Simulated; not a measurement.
# WSr2O6Co, r2SCAN +U: a self-consistent calculation at fixed positions

Program: an electronic-structure code (development build), plane waves with its own PAW datasets. The cell is strained, with displaced atoms. It was generated, and needn't be a real material.

## Input

Lengths are in Å, energies in eV and positions fractional. Keys for the starting density, mixing and convergence are left out.

```yaml
crystal:
  lattice:
    - [-0.014051, 3.897443, 3.937986]
    - [3.932754, -0.013597, 3.937531]
    - [3.926756, 3.89099, -0.007599]
  atoms:
    - { symbol: W, position: [0.998812, 0.987802, 0.996412], spin: 1.0 }
    - { symbol: Sr, position: [0.253891, 0.232509, 0.252668], spin: 0.0 }
    - { symbol: Sr, position: [0.744294, 0.745556, 0.757696], spin: 0.0 }
    - { symbol: O, position: [0.760451, 0.233593, 0.257975], spin: 0.0 }
    - { symbol: O, position: [0.227959, 0.775383, 0.256526], spin: 0.0 }
    - { symbol: O, position: [0.272131, 0.741272, 0.746283], spin: 0.0 }
    - { symbol: O, position: [0.749082, 0.263953, 0.734563], spin: 0.0 }
    - { symbol: O, position: [0.216772, 0.25314, 0.775048], spin: 0.0 }
    - { symbol: O, position: [0.743447, 0.763378, 0.251491], spin: 0.0 }
    - { symbol: Co, position: [0.503255, 0.507375, 0.512948], spin: -3.0 }
kpoints:
  mp_grid: { grid: [4, 4, 4], shift: [0.0, 0.0, 0.5] }
magnetization:
  spin_polarized: true
scf:
  occupations: { method: fermi_dirac, width: 0.0121 }
hamiltonian:
  pseudopotentials: { kind: paw }
  xc: r2scan
  hubbard:
    projectors: all-electron-ortho-atomic
    sites:
      - { species: Co, l: d, u: 6.45, j: 0.47 }
      - { species: W, l: d, u: 4.6, j: 0.44 }
basis:
  ecutwfc: 500
```

## Result

- Free energy: -26054.2566 eV per cell, -2605.4257 eV per atom (its zero depends on the PAW datasets)
- Energy extrapolated to zero smearing: -26054.2566 eV per cell
- Valence electrons: 87
- k-points at the start of the run: 32
- Spin: collinear
- Total spin moment of the cell: about -3.0 μB

Electrons near each atom are the smooth valence density's integral over a sphere (radii in Å: W 1.40, Sr 1.40, O 0.95, Co 1.39). The spheres may overlap, only waves up to 11 Å⁻¹ are summed, and the values aren't ionic charges. The spin moments are the program's own, from other spheres that don't overlap.

| Atom | Electrons | Spin moment, μB |
|---|---|---|
| W 1 | 13.26 | -0.03 |
| Sr 2 | 8.03 | 0.00 |
| Sr 3 | 8.03 | 0.00 |
| O 4 | 5.77 | -0.02 |
| O 5 | 5.81 | -0.02 |
| O 6 | 5.83 | -0.03 |
| O 7 | 5.82 | -0.03 |
| O 8 | 5.80 | -0.02 |
| O 9 | 5.84 | -0.03 |
| Co 10 | 17.32 | -2.51 |

Long-wave Fourier components of the smooth valence density, as the integral over the cell of the density times exp(-iG·r), in electrons:

| h k l | d, Å | Re | Im |
|---|---|---|---|
| 1 0 0 | 4.542 | -3.75 | 0.60 |
| 0 1 0 | 4.541 | -3.03 | 1.32 |
| 0 0 1 | 4.532 | -4.67 | 1.28 |
| 1 1 1 | 4.520 | -4.55 | 3.06 |
| 1 1 0 | 3.942 | 21.2 | -2.61 |
| 0 1 1 | 3.937 | 20.8 | -4.39 |
| 1 0 1 | 3.901 | 21.0 | -2.61 |
| 1 0 -1 | 2.788 | 18.4 | 0.32 |
| 1 2 1 | 2.783 | 17.8 | -1.29 |
| 1 -1 0 | 2.778 | 18.3 | 0.73 |
| 0 1 -1 | 2.775 | 18.2 | 3.47 |
| 2 1 1 | 2.770 | 18.0 | -3.48 |
| 1 1 2 | 2.764 | 17.7 | -2.22 |
| 1 -1 -1 | 2.377 | -2.47 | -1.25 |

This state isn't known to be the ground state.
